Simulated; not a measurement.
# Lu2S4Rb2, r2SCAN: a self-consistent calculation at fixed positions

Program: an electronic-structure code (development build), plane waves with its own PAW datasets. The cell is strained, with displaced atoms. It was generated, and needn't be a real material.

## Input

Lengths are in Å, energies in eV and positions fractional. Keys for the starting density, mixing and convergence are left out.

```yaml
crystal:
  lattice:
    - [5.986, 3.455649, -0.004528]
    - [-1.996605, 3.457851, -0.002607]
    - [1.993501, 1.145083, 7.612868]
  atoms:
    - { symbol: Lu, position: [0.013172, 0.468793, 0.468804] }
    - { symbol: Lu, position: [0.506896, 0.985286, 0.492461] }
    - { symbol: S, position: [0.260546, 0.49293, 0.705117] }
    - { symbol: S, position: [0.784114, 0.94846, 0.674215] }
    - { symbol: S, position: [0.231126, 0.978552, 0.312166] }
    - { symbol: S, position: [0.736009, 0.538554, 0.315334] }
    - { symbol: Rb, position: [0.975481, 0.993111, 0.030462] }
    - { symbol: Rb, position: [0.521007, 0.526298, 0.004127] }
kpoints:
  mp_grid: { grid: [3, 5, 3], shift: [0.0, 0.5, 0.5] }
magnetization:
  spin_polarized: false
scf:
  occupations: { method: methfessel_paxton, width: 0.0379 }
  lower_state_search: "off"
hamiltonian:
  pseudopotentials: { kind: paw }
  xc: r2scan
basis:
  ecutwfc: 500
```

## Result

- Free energy: -39682.6900 eV per cell, -4960.3362 eV per atom (its zero depends on the PAW datasets)
- Energy extrapolated to zero smearing: -39682.6900 eV per cell
- Valence electrons: 92
- k-points at the start of the run: 23
- Spin: not polarised

Electrons near each atom are the smooth valence density's integral over a sphere (radii in Å: Lu 1.40, S 1.32, Rb 1.40). The spheres may overlap, only waves up to 11 Å⁻¹ are summed, and the values aren't ionic charges.

| Atom | Electrons |
|---|---|
| Lu 1 | 22.86 |
| Lu 2 | 22.79 |
| S 3 | 5.33 |
| S 4 | 5.40 |
| S 5 | 5.51 |
| S 6 | 5.54 |
| Rb 7 | 7.50 |
| Rb 8 | 7.49 |

Long-wave Fourier components of the smooth valence density, as its integral over the cell times exp(-iG·r), in electrons:

| h k l | d, Å | Re | Im |
|---|---|---|---|
| 0 0 1 | 7.614 | -38.8 | -7.06 |
| 1 0 0 | 6.618 | 0.87 | 1.11 |
| 1 0 1 | 5.910 | 0.21 | -2.04 |
| 1 0 -1 | 4.405 | -0.39 | 5.18 |
| 0 1 0 | 3.993 | 0.24 | 1.73 |
| 1 0 2 | 3.809 | -0.36 | 5.36 |
| 0 0 2 | 3.807 | 36.6 | 7.21 |
| 0 1 -1 | 3.538 | -0.95 | 0.51 |
| 0 1 1 | 3.534 | -1.32 | 3.28 |
| 1 1 0 | 3.419 | -27.1 | -3.38 |
| 1 -1 0 | 3.418 | -23.0 | 7.88 |
| 2 0 1 | 3.416 | -25.2 | -0.70 |
| 1 -1 1 | 3.310 | 33.0 | -2.30 |
| 2 0 0 | 3.309 | 32.6 | -3.90 |

This state isn't known to be the ground state.
